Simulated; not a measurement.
# Ca2Mg4Sb4, PBE: a self-consistent calculation at fixed positions

Program: an electronic-structure code (development build), plane waves with its own PAW datasets. The cell is a slab in vacuum. It was generated, and needn't be a real material.

## Input

Lengths are in Å, energies in eV and positions fractional. Keys for the starting density, mixing and convergence are left out.

```yaml
crystal:
  lattice:
    - [4.650508, 0.0, 0.0]
    - [-2.174879, 3.942908, 0.0]
    - [0.0, 0.0, 23.92756]
  atoms:
    - { symbol: Ca, position: [0.013595, 0.957842, 0.038586] }
    - { symbol: Ca, position: [0.025734, 0.975831, 0.322587] }
    - { symbol: Mg, position: [0.330057, 0.642565, 0.236358] }
    - { symbol: Mg, position: [0.336697, 0.666584, 0.537353] }
    - { symbol: Mg, position: [0.744806, 0.325708, 0.150041] }
    - { symbol: Mg, position: [0.587931, 0.25934, 0.458703] }
    - { symbol: Sb, position: [0.322103, 0.632906, 0.113165] }
    - { symbol: Sb, position: [0.3017, 0.583776, 0.41311] }
    - { symbol: Sb, position: [0.667948, 0.355931, 0.257973] }
    - { symbol: Sb, position: [0.691757, 0.29487, 0.581749] }
kpoints:
  mp_grid: { grid: [5, 5, 1], shift: [0.5, 0.0, 0.0] }
magnetization:
  spin_polarized: false
scf:
  occupations: { method: fermi_dirac }
  lower_state_search: "off"
hamiltonian:
  pseudopotentials: { kind: paw }
  xc: pbe
basis:
  ecutwfc: 420
```

## Result

- Free energy: -37269.7717 eV per cell, -3726.9772 eV per atom (its zero depends on the PAW datasets)
- Energy extrapolated to zero smearing: -37269.6832 eV per cell
- Valence electrons: 120
- k-points at the start of the run: 13
- Spin: not polarised

Electrons near each atom are the smooth valence density's integral over a sphere (radii in Å: Ca 1.40, Mg 1.40, Sb 1.40). The spheres may overlap, only waves up to 11 Å⁻¹ are summed, and the values aren't ionic charges.

| Atom | Electrons |
|---|---|
| Ca 1 | 8.34 |
| Ca 2 | 8.46 |
| Mg 3 | 9.09 |
| Mg 4 | 8.92 |
| Mg 5 | 9.10 |
| Mg 6 | 8.94 |
| Sb 7 | 13.33 |
| Sb 8 | 13.22 |
| Sb 9 | 13.46 |
| Sb 10 | 13.08 |

Long-wave Fourier components of the smooth valence density, as the integral over the cell of the density times exp(-iG·r), in electrons:

| h k l | d, Å | Re | Im |
|---|---|---|---|
| 0 0 1 | 23.928 | -22.5 | -54.3 |
| 0 0 2 | 11.964 | 8.90 | -19.7 |
| 0 0 3 | 7.976 | -14.4 | 3.33 |
| 0 0 4 | 5.982 | 0.17 | -13.3 |
| 0 0 5 | 4.785 | 1.80 | -6.84 |
| 1 0 0 | 4.072 | -19.2 | -3.89 |
| 1 0 1 | 4.014 | 10.3 | 4.10 |
| 1 0 -1 | 4.014 | 22.9 | -6.98 |
| 0 0 6 | 3.988 | -28.9 | 7.56 |
| 0 1 0 | 3.943 | -26.2 | -4.55 |
| 1 -1 0 | 3.938 | -23.7 | 3.13 |
| 0 1 1 | 3.890 | 13.1 | 23.7 |
| 0 1 -1 | 3.890 | 7.55 | -4.82 |
| 1 -1 1 | 3.886 | 16.1 | 6.79 |

This state isn't known to be the ground state.
